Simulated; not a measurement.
# Pb2Tl4Hf2S8, LDA: a self-consistent calculation at fixed positions

Program: an electronic-structure code (development build), plane waves with its own PAW datasets. The cell is a known structure type with other elements put in, at an estimated volume. It was generated, and needn't be a real material.

## Input

Lengths are in Å, energies in eV and positions fractional. Keys for the starting density, mixing and convergence are left out.

```yaml
crystal:
  lattice:
    - [0.0, 8.156932, 0.0]
    - [7.677452, -4.078466, 0.0]
    - [2.199252, 0.0, -6.343555]
  atoms:
    - { symbol: Pb, position: [0.62245, 0.0, 0.75] }
    - { symbol: Pb, position: [0.37755, 0.0, 0.25] }
    - { symbol: Tl, position: [0.62211, 0.4962, 0.77141] }
    - { symbol: Tl, position: [0.12591, 0.5038, 0.72859] }
    - { symbol: Tl, position: [0.37789, 0.5038, 0.22859] }
    - { symbol: Tl, position: [0.87409, 0.4962, 0.27141] }
    - { symbol: Hf, position: [0.12311, 0.0, 0.75] }
    - { symbol: Hf, position: [0.87689, 0.0, 0.25] }
    - { symbol: S, position: [0.20173, 0.19744, 0.99644] }
    - { symbol: S, position: [0.00429, 0.80256, 0.50356] }
    - { symbol: S, position: [0.79827, 0.80256, 0.00356] }
    - { symbol: S, position: [0.99571, 0.19744, 0.49644] }
    - { symbol: S, position: [0.45103, 0.21746, 0.5331] }
    - { symbol: S, position: [0.23357, 0.78254, 0.9669] }
    - { symbol: S, position: [0.54897, 0.78254, 0.4669] }
    - { symbol: S, position: [0.76643, 0.21746, 0.0331] }
kpoints:
  mp_grid: { grid: [3, 3, 3], shift: [0.0, 0.5, 0.0] }
magnetization:
  spin_polarized: false
scf:
  occupations: { method: fermi_dirac }
  lower_state_search: "off"
hamiltonian:
  pseudopotentials: { kind: paw }
  xc: lda
basis:
  ecutwfc: 420
```

## Result

- Free energy: -105714.9332 eV per cell, -6607.1833 eV per atom (its zero depends on the PAW datasets)
- Energy extrapolated to zero smearing: -105714.9324 eV per cell
- Valence electrons: 180
- k-points at the start of the run: 10
- Spin: not polarised

Electrons near each atom are the smooth valence density's integral over a sphere (radii in Å: Pb 1.40, Tl 1.40, Hf 1.40, S 1.32). The spheres may overlap, only waves up to 11 Å⁻¹ are summed, and the values aren't ionic charges.

| Atom | Electrons |
|---|---|
| Pb 1 | 11.90 |
| Pb 2 | 11.90 |
| Tl 3 | 11.18 |
| Tl 4 | 11.18 |
| Tl 5 | 11.18 |
| Tl 6 | 11.18 |
| Hf 7 | 23.91 |
| Hf 8 | 23.91 |
| S 9 | 5.33 |
| S 10 | 5.33 |
| S 11 | 5.33 |
| S 12 | 5.33 |
| S 13 | 5.28 |
| S 14 | 5.28 |
| S 15 | 5.28 |
| S 16 | 5.28 |

Long-wave Fourier components of the smooth valence density, as its integral over the cell times exp(-iG·r), in electrons:

| h k l | d, Å | Re | Im |
|---|---|---|---|
| 0 1 0 | 7.254 | 37.6 | 0.00 |
| 1 0 0 | 7.110 | 20.8 | 0.00 |
| 1 -1 0 | 7.110 | 20.8 | 0.00 |
| 1 0 1 | 5.163 | 17.9 | 0.00 |
| 1 -1 -1 | 5.163 | -17.9 | 0.00 |
| 1 0 -1 | 4.396 | -18.9 | 0.00 |
| 1 -1 1 | 4.396 | 18.9 | 0.00 |
| 1 1 0 | 4.160 | 16.7 | 0.00 |
| 1 -2 0 | 4.160 | 16.7 | 0.00 |
| 2 -1 0 | 4.079 | -0.90 | 0.00 |
| 1 1 1 | 4.040 | 18.6 | 0.00 |
| 1 -2 -1 | 4.040 | -18.6 | 0.00 |
| 0 2 0 | 3.627 | 65.4 | 0.00 |
| 2 0 0 | 3.555 | 1.93 | 0.00 |

This state isn't known to be the ground state.
